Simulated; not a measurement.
# Pt4In4Cl4, a composed functional: a self-consistent calculation at fixed positions

Program: an electronic-structure code (development build), plane waves with its own PAW datasets. The cell is a known structure type with other elements put in, at an estimated volume, with no exact symmetry. It was generated, and needn't be a real material.

## Input

Lengths are in Å, energies in eV and positions fractional. Keys for the starting density, mixing and convergence are left out.

```yaml
crystal:
  lattice:
    - [7.06225133, 0.12607632, -0.05934959]
    - [0.07571506, 4.3511728, -0.06669516]
    - [-0.06812184, -0.12747045, 7.93628368]
  atoms:
    - { symbol: Pt, position: [0.266509, 0.216857, 0.369387] }
    - { symbol: Pt, position: [0.225774, 0.735762, 0.876755] }
    - { symbol: Pt, position: [0.772956, 0.240311, 0.119096] }
    - { symbol: Pt, position: [0.708298, 0.751563, 0.623505] }
    - { symbol: In, position: [0.160442, 0.222347, 0.06654] }
    - { symbol: In, position: [0.341045, 0.760856, 0.566134] }
    - { symbol: In, position: [0.661691, 0.250295, 0.44254] }
    - { symbol: In, position: [0.833583, 0.742657, 0.933004] }
    - { symbol: Cl, position: [0.026552, 0.234453, 0.674559] }
    - { symbol: Cl, position: [0.440253, 0.743304, 0.176307] }
    - { symbol: Cl, position: [0.522616, 0.240392, 0.816643] }
    - { symbol: Cl, position: [0.965469, 0.751919, 0.303112] }
kpoints:
  mp_grid: { grid: [3, 4, 3], shift: [0.5, 0.5, 0.0] }
magnetization:
  spin_polarized: false
scf:
  occupations: { method: fermi_dirac, width: 0.0531 }
  lower_state_search: "off"
hamiltonian:
  pseudopotentials: { kind: paw }
  xc: { exchange: { rpbe: 0.46, rpw86: 0.54 }, correlation: lyp }
basis:
  ecutwfc: 420
```

## Result

- Free energy: -77090.0272 eV per cell, -6424.1689 eV per atom (its zero depends on the PAW datasets)
- Energy extrapolated to zero smearing: -77089.9974 eV per cell
- Valence electrons: 152
- k-points at the start of the run: 18
- Spin: not polarised

Electrons near each atom are the smooth valence density's integral over a sphere (radii in Å: Pt 1.40, In 1.40, Cl 1.28). The spheres may overlap, only waves up to 11 Å⁻¹ are summed, and the values aren't ionic charges.

| Atom | Electrons |
|---|---|
| Pt 1 | 16.98 |
| Pt 2 | 16.95 |
| Pt 3 | 16.94 |
| Pt 4 | 17.04 |
| In 5 | 11.59 |
| In 6 | 11.57 |
| In 7 | 11.54 |
| In 8 | 11.55 |
| Cl 9 | 6.17 |
| Cl 10 | 6.19 |
| Cl 11 | 6.20 |
| Cl 12 | 6.18 |

Long-wave Fourier components of the smooth valence density, as its integral over the cell times exp(-iG·r), in electrons:

| h k l | d, Å | Re | Im |
|---|---|---|---|
| 0 0 1 | 7.933 | 1.00 | 0.20 |
| 1 0 0 | 7.058 | -1.20 | -1.18 |
| 1 0 -1 | 5.316 | 20.4 | 2.05 |
| 1 0 1 | 5.231 | 16.7 | -3.12 |
| 0 1 0 | 4.348 | 5.14 | 0.43 |
| 0 0 2 | 3.966 | 13.6 | -1.85 |
| 0 1 -1 | 3.863 | 32.2 | 3.21 |
| 0 1 1 | 3.764 | -35.4 | -2.83 |
| 1 1 0 | 3.761 | 1.23 | -4.81 |
| 1 -1 0 | 3.645 | -0.57 | -0.72 |
| 2 0 0 | 3.529 | -46.6 | -1.94 |
| 1 0 -2 | 3.482 | -25.7 | 1.21 |
| 1 1 -1 | 3.446 | 11.5 | 4.12 |
| 1 0 2 | 3.434 | 23.7 | 4.13 |

This state isn't known to be the ground state.
